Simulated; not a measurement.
# ErNi2Sb2, a composed functional: a self-consistent calculation at fixed positions

Program: an electronic-structure code (development build), plane waves with its own PAW datasets. The cell is a known structure type with other elements put in, then strained and with its atoms displaced. It was generated, and needn't be a real material.

## Input

Lengths are in Å, energies in eV and positions fractional. Keys for the starting density, mixing and convergence are left out.

```yaml
crystal:
  lattice:
    - [-0.097892, 4.263488, -0.007777]
    - [4.413499, -0.097892, -0.014918]
    - [2.175856, 2.092208, -5.373097]
  atoms:
    - { symbol: Er, position: [0.001549, 0.06522, 0.95718] }
    - { symbol: Ni, position: [0.746903, 0.245059, 0.509806] }
    - { symbol: Ni, position: [0.235138, 0.717475, 0.499781] }
    - { symbol: Sb, position: [0.342552, 0.347307, 0.261812] }
    - { symbol: Sb, position: [0.649069, 0.670378, 0.746481] }
kpoints:
  mp_grid: { grid: [5, 5, 4], shift: [0.0, 0.5, 0.0] }
magnetization:
  spin_polarized: false
scf:
  occupations: { method: fermi_dirac }
  lower_state_search: "off"
hamiltonian:
  pseudopotentials: { kind: paw }
  xc:
    exchange: { pbe: { weight: 1.0, kappa: 0.992, mu: 0.1302 } }
    correlation: { pbe: { weight: 1.0, beta: 0.064 } }
basis:
  ecutwfc: 420
```

## Result

- Free energy: -36396.1014 eV per cell, -7279.2203 eV per atom (its zero depends on the PAW datasets)
- Energy extrapolated to zero smearing: -36395.7928 eV per cell
- Valence electrons: 88
- k-points at the start of the run: 51
- Spin: not polarised

Electrons near each atom are the smooth valence density's integral over a sphere (radii in Å: Er 1.40, Ni 1.38, Sb 1.40). The spheres may overlap, only waves up to 11 Å⁻¹ are summed, and the values aren't ionic charges.

| Atom | Electrons |
|---|---|
| Er 1 | 19.97 |
| Ni 2 | 17.79 |
| Ni 3 | 17.74 |
| Sb 4 | 13.34 |
| Sb 5 | 13.38 |

Long-wave Fourier components of the smooth valence density, as its integral over the cell times exp(-iG·r), in electrons:

| h k l | d, Å | Re | Im |
|---|---|---|---|
| 0 0 1 | 5.362 | -15.8 | 6.04 |
| 0 1 1 | 4.088 | 2.56 | -0.63 |
| 0 1 0 | 4.069 | 1.50 | -6.51 |
| 1 0 1 | 3.964 | -2.86 | 4.29 |
| 1 0 0 | 3.954 | 5.73 | -0.41 |
| 1 -1 0 | 3.136 | 4.26 | 9.08 |
| 1 1 1 | 2.997 | 4.20 | -7.00 |
| 0 1 2 | 2.786 | 19.8 | 0.46 |
| 0 1 -1 | 2.768 | 26.6 | -8.89 |
| 1 0 2 | 2.743 | 25.0 | 6.62 |
| 1 0 -1 | 2.733 | 26.8 | -3.06 |
| 1 -1 -1 | 2.709 | 39.3 | 0.96 |
| 1 -1 1 | 2.704 | 34.7 | 5.92 |
| 0 0 2 | 2.681 | 21.1 | 6.20 |

This state isn't known to be the ground state.
